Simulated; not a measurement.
# Cl12Hf2Co2, a composed functional +U: a self-consistent calculation at fixed positions

Program: an electronic-structure code (development build), plane waves with its own PAW datasets. The cell is a known structure type with other elements put in, then strained and with its atoms displaced. It was generated, and needn't be a real material.

## Input

Lengths are in Å, energies in eV and positions fractional. Keys for the starting density, mixing and convergence are left out.

```yaml
crystal:
  lattice:
    - [2.907054, 5.42793, 0.094195]
    - [-3.347781, 5.682384, 0.118118]
    - [-0.044914, 0.230134, 12.039968]
  atoms:
    - { symbol: Cl, position: [0.339095, 0.969461, 0.626797] }
    - { symbol: Cl, position: [0.705364, 0.337633, 0.632158] }
    - { symbol: Cl, position: [0.997094, 0.679078, 0.629439] }
    - { symbol: Cl, position: [0.673814, 0.985499, 0.86832] }
    - { symbol: Cl, position: [0.991996, 0.327065, 0.87172] }
    - { symbol: Cl, position: [0.340114, 0.695121, 0.87486] }
    - { symbol: Cl, position: [0.670563, 0.027582, 0.368141] }
    - { symbol: Cl, position: [0.306901, 0.661852, 0.367294] }
    - { symbol: Cl, position: [0.034854, 0.306445, 0.365161] }
    - { symbol: Cl, position: [0.30281, 0.047049, 0.132852] }
    - { symbol: Cl, position: [0.026544, 0.666074, 0.129684] }
    - { symbol: Cl, position: [0.656018, 0.313449, 0.127531] }
    - { symbol: Hf, position: [0.659784, 0.662454, 0.750324] }
    - { symbol: Hf, position: [0.318343, 0.325849, 0.251062] }
    - { symbol: Co, position: [0.999808, 0.995876, 0.756932] }
    - { symbol: Co, position: [0.986238, 0.003904, 0.250034] }
kpoints:
  mp_grid: { grid: [4, 3, 2], shift: [0.5, 0.5, 0.5] }
magnetization:
  spin_polarized: false
scf:
  occupations: { method: fermi_dirac }
  lower_state_search: "off"
hamiltonian:
  pseudopotentials: { kind: paw }
  xc: { exchange: { rpbe: 0.7, pbe: 0.3 }, correlation: lda }
  hubbard:
    projectors: all-electron-ortho-atomic
    sites: [{ species: Co, l: d, u_eff: 1.34 }]
basis:
  ecutwfc: 420
```

## Result

- Free energy: -55168.8277 eV per cell, -3448.0517 eV per atom (its zero depends on the PAW datasets)
- Energy extrapolated to zero smearing: -55168.6268 eV per cell
- Valence electrons: 170
- k-points at the start of the run: 12
- Spin: not polarised

Electrons near each atom are the smooth valence density's integral over a sphere (radii in Å: Cl 1.28, Hf 1.40, Co 1.39). The spheres may overlap, only waves up to 11 Å⁻¹ are summed, and the values aren't ionic charges.

| Atom | Electrons |
|---|---|
| Cl 1 | 6.26 |
| Cl 2 | 6.25 |
| Cl 3 | 6.23 |
| Cl 4 | 6.23 |
| Cl 5 | 6.24 |
| Cl 6 | 6.31 |
| Cl 7 | 6.29 |
| Cl 8 | 6.23 |
| Cl 9 | 6.37 |
| Cl 10 | 6.29 |
| Cl 11 | 6.26 |
| Cl 12 | 6.27 |
| Hf 13 | 23.82 |
| Hf 14 | 24.03 |
| Co 15 | 16.11 |
| Co 16 | 16.17 |

Eigenvalues of the Hubbard occupation matrices (for one spin):

- Co 15 3d: 0.37 0.49 0.99 0.99 0.99
- Co 16 3d: 0.33 0.53 0.99 0.99 0.99

Long-wave Fourier components of the smooth valence density, as its integral over the cell times exp(-iG·r), in electrons:

| h k l | d, Å | Re | Im |
|---|---|---|---|
| 0 0 1 | 12.033 | 1.00 | -0.48 |
| 0 0 2 | 6.017 | -81.2 | 1.64 |
| 0 1 0 | 5.633 | 10.6 | -2.05 |
| 1 1 0 | 5.539 | 8.63 | -0.87 |
| 1 0 0 | 5.260 | 11.5 | -1.98 |
| 0 1 1 | 5.149 | -41.9 | -1.96 |
| 1 1 1 | 5.105 | 42.1 | 3.94 |
| 0 1 -1 | 5.055 | 43.3 | 0.56 |
| 1 1 -1 | 4.961 | -41.4 | -4.00 |
| 1 0 1 | 4.843 | -40.0 | -2.64 |
| 1 0 -1 | 4.796 | 39.7 | 2.90 |
| 0 1 2 | 4.162 | -8.40 | 3.44 |
| 1 1 2 | 4.154 | -6.60 | 1.68 |
| 0 1 -2 | 4.064 | -8.76 | -0.85 |

This state isn't known to be the ground state.
